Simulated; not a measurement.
# Na2Mn2I6, PBEsol with spin-orbit coupling: a self-consistent calculation at fixed positions

Program: an electronic-structure code (development build), plane waves with its own PAW datasets. The cell is a known structure type with other elements put in, then strained and with its atoms displaced. It was generated, and needn't be a real material.

## Input

Lengths are in Å, energies in eV and positions fractional. Keys for the starting density, mixing and convergence are left out.

```yaml
crystal:
  lattice:
    - [7.565838, -0.027888, -0.013753]
    - [-3.807071, 6.47835, -0.01951]
    - [-3.803925, 2.140044, 7.016498]
  atoms:
    - { symbol: Na, position: [0.165464, 0.850045, 0.448075] }
    - { symbol: Na, position: [0.855348, 0.160792, 0.56548] }
    - { symbol: Mn, position: [0.333304, 0.664617, 0.031667] }
    - { symbol: Mn, position: [0.642568, 0.33397, 0.993592] }
    - { symbol: I, position: [0.440517, 0.948317, 0.237155] }
    - { symbol: I, position: [0.054979, 0.282897, 0.226845] }
    - { symbol: I, position: [0.734914, 0.548613, 0.235504] }
    - { symbol: I, position: [0.563199, 0.071196, 0.771702] }
    - { symbol: I, position: [0.938801, 0.700328, 0.782534] }
    - { symbol: I, position: [0.273641, 0.455084, 0.753396] }
kpoints:
  mp_grid: { grid: [3, 3, 3], shift: [0.5, 0.0, 0.5] }
magnetization:
  noncollinear: true
  spin_orbit: true
scf:
  occupations: { method: fermi_dirac }
hamiltonian:
  pseudopotentials: { kind: paw_fr }
  xc: pbesol
basis:
  ecutwfc: 420
```

## Result

- Free energy: -55302.4451 eV per cell, -5530.2445 eV per atom (its zero depends on the PAW datasets)
- Energy extrapolated to zero smearing: -55302.1677 eV per cell
- Valence electrons: 150
- k-points at the start of the run: 14
- Spin: spinor wavefunctions, with every site's spin moment under 0.01 μB

Electrons near each atom are the smooth valence density's integral over a sphere (radii in Å: Na 1.40, Mn 1.40, I 1.40). The spheres may overlap, only waves up to 11 Å⁻¹ are summed, and the values aren't ionic charges.

| Atom | Electrons |
|---|---|
| Na 1 | 8.24 |
| Na 2 | 8.23 |
| Mn 3 | 13.93 |
| Mn 4 | 14.02 |
| I 5 | 15.09 |
| I 6 | 15.06 |
| I 7 | 15.08 |
| I 8 | 15.07 |
| I 9 | 15.06 |
| I 10 | 15.08 |

Long-wave Fourier components of the smooth valence density, as its integral over the cell times exp(-iG·r), in electrons:

| h k l | d, Å | Re | Im |
|---|---|---|---|
| 0 0 1 | 7.018 | 22.4 | -1.68 |
| 1 -1 -1 | 6.254 | -7.16 | -3.57 |
| 1 0 0 | 6.205 | -9.51 | -0.80 |
| 0 1 0 | 6.194 | -13.2 | -2.16 |
| 1 -1 0 | 5.564 | -31.1 | -2.32 |
| 1 0 -1 | 5.554 | -21.5 | 0.84 |
| 0 1 1 | 5.489 | -22.2 | -0.62 |
| 1 -1 -2 | 4.101 | -21.9 | -1.24 |
| 0 1 -1 | 4.098 | -19.3 | 1.17 |
| 1 0 1 | 4.078 | -19.6 | 2.09 |
| 2 -1 -1 | 3.783 | 0.11 | 4.60 |
| 1 -2 -1 | 3.757 | 6.41 | 3.25 |
| 1 1 0 | 3.733 | 2.32 | 0.83 |
| 1 0 -2 | 3.547 | -4.16 | -2.27 |

A later search on this cell and these settings reached a lower state, so the state above isn't the ground state.
